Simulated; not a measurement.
# Cu2Sn2, r2SCAN: a self-consistent calculation at fixed positions

Program: an electronic-structure code (development build), plane waves with its own PAW datasets. The cell is strained, with displaced atoms. It was generated, and needn't be a real material.

## Input

Lengths are in Å, energies in eV and positions fractional. Keys for the starting density, mixing and convergence are left out.

```yaml
crystal:
  lattice:
    - [4.187602, -0.040014, 0.01389]
    - [-2.128454, 3.586509, -0.072655]
    - [0.01686, -0.092101, 5.395645]
  atoms:
    - { symbol: Cu, position: [0.987904, 0.997318, 0.007508] }
    - { symbol: Cu, position: [0.015246, 0.997057, 0.505958] }
    - { symbol: Sn, position: [0.338879, 0.669749, 0.256687] }
    - { symbol: Sn, position: [0.678657, 0.348516, 0.749213] }
kpoints:
  mp_grid: { grid: [5, 5, 4], shift: [0.0, 0.5, 0.5] }
magnetization:
  spin_polarized: false
scf:
  occupations: { method: fermi_dirac, width: 0.0562 }
  lower_state_search: "off"
hamiltonian:
  pseudopotentials: { kind: paw }
  xc: r2scan
basis:
  ecutwfc: 500
```

## Result

- Free energy: -25339.4818 eV per cell, -6334.8704 eV per atom (its zero depends on the PAW datasets)
- Energy extrapolated to zero smearing: -25339.4713 eV per cell
- Valence electrons: 66
- k-points at the start of the run: 50
- Spin: not polarised

Electrons near each atom are the smooth valence density's integral over a sphere (radii in Å: Cu 1.40, Sn 1.40). The spheres may overlap, only waves up to 11 Å⁻¹ are summed, and the values aren't ionic charges.

| Atom | Electrons |
|---|---|
| Cu 1 | 18.56 |
| Cu 2 | 18.59 |
| Sn 3 | 12.21 |
| Sn 4 | 12.20 |

Long-wave Fourier components of the smooth valence density, as its integral over the cell times exp(-iG·r), in electrons:

| h k l | d, Å | Re | Im |
|---|---|---|---|
| 0 0 1 | 5.393 | -0.55 | -0.16 |
| 1 -1 0 | 3.641 | 22.2 | -0.89 |
| 1 0 0 | 3.581 | 22.2 | 0.19 |
| 0 1 0 | 3.564 | 21.3 | 1.13 |
| 1 -1 1 | 3.051 | 14.8 | 2.17 |
| 0 1 -1 | 3.023 | -13.6 | 0.65 |
| 1 0 -1 | 3.001 | 14.3 | 2.13 |
| 1 -1 -1 | 2.986 | -14.0 | 2.39 |
| 1 0 1 | 2.966 | -13.7 | 3.38 |
| 0 1 1 | 2.926 | 13.6 | -1.20 |
| 0 0 2 | 2.696 | 12.8 | -1.80 |
| 1 -1 2 | 2.191 | 29.3 | -2.91 |
| 0 1 -2 | 2.188 | 30.8 | 2.35 |
| 1 0 -2 | 2.167 | 29.0 | 1.69 |

This state isn't known to be the ground state.
